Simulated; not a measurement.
# SbRhMn, r2SCAN +U with spin-orbit coupling: a self-consistent calculation at fixed positions

Program: an electronic-structure code (development build), plane waves with its own PAW datasets. The cell is a known structure type with other elements put in, at an estimated volume. It was generated, and needn't be a real material.

## Input

Lengths are in Å, energies in eV and positions fractional. Keys for the starting density, mixing and convergence are left out.

```yaml
crystal:
  lattice:
    - [0.0, 3.146594, 3.146594]
    - [3.146594, 0.0, 3.146594]
    - [3.146594, 3.146594, 0.0]
  atoms:
    - { symbol: Sb, position: [0.0, 0.0, 0.0] }
    - { symbol: Rh, position: [0.5, 0.5, 0.5], spin: 1, spin_axis: [0.0, 0.70711, 0.70711] }
    - { symbol: Mn, position: [0.25, 0.25, 0.25], spin: 4.5, spin_axis: [0.0, 0.70711, 0.70711] }
kpoints:
  mp_grid: { grid: [5, 5, 5], shift: [0.0, 0.0, 0.0] }
magnetization:
  noncollinear: true
  spin_orbit: true
scf:
  occupations: { method: fermi_dirac }
hamiltonian:
  pseudopotentials: { kind: paw_fr }
  xc: r2scan
  hubbard:
    projectors: all-electron-ortho-atomic
    sites:
      - { species: Mn, l: d, u: 4.69, j: 0.98 }
      - { species: Rh, l: d, u: 4.43, j: 0.97 }
basis:
  ecutwfc: 500
```

## Result

- Free energy: -16797.0633 eV per cell, -5599.0211 eV per atom (its zero depends on the PAW datasets)
- Energy extrapolated to zero smearing: -16797.0505 eV per cell
- Valence electrons: 47
- k-points at the start of the run: 45
- Spin: spinor wavefunctions
- Total spin moment of the cell: about (0.0, 4.4, 4.4) μB

Electrons near each atom are the smooth valence density's integral over a sphere (radii in Å: Sb 1.40, Rh 1.40, Mn 1.40). The spheres may overlap, only waves up to 11 Å⁻¹ are summed, and the values aren't ionic charges. The spin moments are the program's own, under a smooth weight round each atom that overlaps its neighbours', so an atom can show some of a neighbour's spin and they needn't add up to the total.

| Atom | Electrons | Spin moment (x, y, z), μB |
|---|---|---|
| Sb 1 | 13.25 | 0.00, -0.01, -0.01 |
| Rh 2 | 16.00 | 0.00, 0.99, 0.99 |
| Mn 3 | 14.22 | 0.00, 2.91, 2.91 |

Eigenvalues of the Hubbard occupation matrices (spin and orbital together):

- Rh 2 4d: 0.21 0.21 0.95 0.96 0.96 0.98 0.98 0.98 0.98 0.98
- Mn 3 3d: 0.03 0.03 0.11 0.12 0.12 0.98 0.98 0.98 1.00 1.00

Long-wave Fourier components of the smooth valence density, as its integral over the cell times exp(-iG·r), in electrons:

| h k l | d, Å | Re | Im |
|---|---|---|---|
| 0 0 1 | 3.633 | -2.01 | -11.4 |
| 0 1 0 | 3.633 | -2.01 | -11.4 |
| 1 0 0 | 3.633 | -2.01 | -11.4 |
| 1 1 1 | 3.633 | -2.01 | 11.4 |
| 0 1 1 | 3.147 | 9.73 | 0.00 |
| 1 0 1 | 3.147 | 9.73 | 0.00 |
| 1 1 0 | 3.147 | 9.73 | 0.00 |
| 0 1 -1 | 2.225 | 22.7 | 0.00 |
| 1 0 -1 | 2.225 | 22.7 | 0.00 |
| 1 1 2 | 2.225 | 22.7 | 0.00 |
| 1 2 1 | 2.225 | 22.7 | 0.00 |
| 1 -1 0 | 2.225 | 22.7 | 0.00 |
| 2 1 1 | 2.225 | 22.7 | 0.00 |
| 1 1 -1 | 1.897 | -0.71 | -7.08 |

This state isn't known to be the ground state.
